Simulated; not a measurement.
# La2Se4VO2, PBE: a self-consistent calculation at fixed positions

Program: an electronic-structure code (development build), plane waves with its own PAW datasets. The cell is a crystal's, with a point defect. It was generated, and needn't be a real material.

## Input

Lengths are in Å, energies in eV and positions fractional. Keys for the starting density, mixing and convergence are left out.

```yaml
crystal:
  lattice:
    - [-0.033622, 3.859733, -0.047865]
    - [5.653709, -1.980537, 0.098259]
    - [-0.079903, 0.103675, -8.421864]
  atoms:
    - { symbol: La, position: [0.196028, 0.45322, 0.798096] }
    - { symbol: La, position: [0.794084, 0.553037, 0.198178] }
    - { symbol: Se, position: [0.938756, 0.888683, 0.803946] }
    - { symbol: Se, position: [0.082984, 0.074603, 0.197969] }
    - { symbol: Se, position: [0.664287, 0.27896, 0.535494] }
    - { symbol: Se, position: [0.311385, 0.720414, 0.466322] }
    - { symbol: V, position: [0.512392, 0.021118, 0.004] }
    - { symbol: O, position: [0.698048, 0.319486, 0.927517] }
    - { symbol: O, position: [0.371439, 0.680943, 0.085544] }
kpoints:
  mp_grid: { grid: [5, 3, 2], shift: [0.5, 0.5, 0.5] }
magnetization:
  spin_polarized: false
scf:
  occupations: { method: cold, width: 0.0109 }
  lower_state_search: "off"
hamiltonian:
  pseudopotentials: { kind: paw }
  xc: pbe
basis:
  ecutwfc: 420
```

## Result

- Free energy: -38434.2754 eV per cell, -4270.4750 eV per atom (its zero depends on the PAW datasets)
- Energy extrapolated to zero smearing: -38434.2753 eV per cell
- Valence electrons: 111
- k-points at the start of the run: 15
- Spin: not polarised

Electrons near each atom are the smooth valence density's integral over a sphere (radii in Å: La 1.40, Se 1.40, V 1.40, O 0.95). The spheres may overlap, only waves up to 11 Å⁻¹ are summed, and the values aren't ionic charges.

| Atom | Electrons |
|---|---|
| La 1 | 8.36 |
| La 2 | 8.33 |
| Se 3 | 15.06 |
| Se 4 | 15.12 |
| Se 5 | 14.84 |
| Se 6 | 14.83 |
| V 7 | 12.61 |
| O 8 | 5.79 |
| O 9 | 5.71 |

Long-wave Fourier components of the smooth valence density, as its integral over the cell times exp(-iG·r), in electrons:

| h k l | d, Å | Re | Im |
|---|---|---|---|
| 0 0 1 | 8.418 | 8.34 | -0.55 |
| 0 1 0 | 5.635 | 9.66 | 1.62 |
| 0 1 -1 | 4.732 | 14.0 | 1.41 |
| 0 1 1 | 4.635 | 14.8 | -2.34 |
| 0 0 2 | 4.209 | 8.64 | -1.30 |
| 1 -1 0 | 3.670 | -10.2 | -5.17 |
| 1 0 0 | 3.631 | 0.04 | -0.42 |
| 0 1 -2 | 3.409 | 3.73 | -2.62 |
| 1 -1 1 | 3.402 | 12.4 | -1.13 |
| 1 0 1 | 3.353 | -4.46 | 4.02 |
| 0 1 2 | 3.337 | -13.8 | -4.24 |
| 1 -1 -1 | 3.327 | 11.5 | 1.50 |
| 1 0 -1 | 3.315 | 13.9 | 0.50 |
| 0 2 0 | 2.818 | -3.64 | -0.57 |

This state isn't known to be the ground state.
